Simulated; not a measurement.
# N8Ge4, a composed functional: a self-consistent calculation at fixed positions

Program: an electronic-structure code (development build), plane waves with its own PAW datasets. The cell is a known structure type with other elements put in, at an estimated volume. It was generated, and needn't be a real material.

## Input

Lengths are in Å, energies in eV and positions fractional. Keys for the starting density, mixing and convergence are left out.

```yaml
crystal:
  lattice:
    - [4.644435, 0.0, 0.0]
    - [0.0, 4.153945, 0.0]
    - [0.0, 0.0, 5.160483]
  atoms:
    - { symbol: "N", position: [0.2394, 0.892, 0.4221] }
    - { symbol: "N", position: [0.2606, 0.608, 0.9221] }
    - { symbol: "N", position: [0.7394, 0.608, 0.5779] }
    - { symbol: "N", position: [0.7606, 0.892, 0.0779] }
    - { symbol: "N", position: [0.7606, 0.108, 0.5779] }
    - { symbol: "N", position: [0.7394, 0.392, 0.0779] }
    - { symbol: "N", position: [0.2606, 0.392, 0.4221] }
    - { symbol: "N", position: [0.2394, 0.108, 0.9221] }
    - { symbol: Ge, position: [0.5, 0.6613, 0.25] }
    - { symbol: Ge, position: [0.0, 0.8387, 0.75] }
    - { symbol: Ge, position: [0.5, 0.3387, 0.75] }
    - { symbol: Ge, position: [0.0, 0.1613, 0.25] }
kpoints:
  mp_grid: { grid: [4, 4, 4], shift: [0.0, 0.0, 0.0] }
magnetization:
  spin_polarized: false
scf:
  occupations: { method: gaussian, width: 0.0947 }
  lower_state_search: "off"
hamiltonian:
  pseudopotentials: { kind: paw }
  xc: { exchange: { rpbe: 0.66, pbe: 0.34 }, correlation: lyp }
basis:
  ecutwfc: 420
```

## Result

- Free energy: -20257.3836 eV per cell, -1688.1153 eV per atom (its zero depends on the PAW datasets)
- Energy extrapolated to zero smearing: -20257.3717 eV per cell
- Valence electrons: 96
- k-points at the start of the run: 27
- Spin: not polarised

Electrons near each atom are the smooth valence density's integral over a sphere (radii in Å: N 1.02, Ge 1.40). The spheres may overlap, only waves up to 11 Å⁻¹ are summed, and the values aren't ionic charges.

| Atom | Electrons |
|---|---|
| N 1 | 5.11 |
| N 2 | 5.11 |
| N 3 | 5.11 |
| N 4 | 5.11 |
| N 5 | 5.11 |
| N 6 | 5.11 |
| N 7 | 5.11 |
| N 8 | 5.11 |
| Ge 9 | 15.27 |
| Ge 10 | 15.27 |
| Ge 11 | 15.27 |
| Ge 12 | 15.27 |

Long-wave Fourier components of the smooth valence density, as its integral over the cell times exp(-iG·r), in electrons:

| h k l | d, Å | Re | Im |
|---|---|---|---|
| 1 1 0 | 3.096 | 22.1 | 0.00 |
| 1 -1 0 | 3.096 | 22.1 | 0.00 |
| 1 1 1 | 2.655 | -29.8 | 0.00 |
| 1 1 -1 | 2.655 | 29.8 | 0.00 |
| 1 -1 1 | 2.655 | 29.8 | 0.00 |
| 1 -1 -1 | 2.655 | -29.8 | 0.00 |
| 0 0 2 | 2.580 | -21.9 | 0.00 |
| 2 0 0 | 2.322 | 12.0 | 0.00 |
| 1 0 2 | 2.256 | 16.7 | 0.00 |
| 1 0 -2 | 2.256 | -16.7 | 0.00 |
| 0 2 0 | 2.077 | -9.26 | 0.00 |
| 1 1 2 | 1.982 | -15.0 | 0.00 |
| 1 1 -2 | 1.982 | -15.0 | 0.00 |
| 1 -1 2 | 1.982 | -15.0 | 0.00 |

This state isn't known to be the ground state.
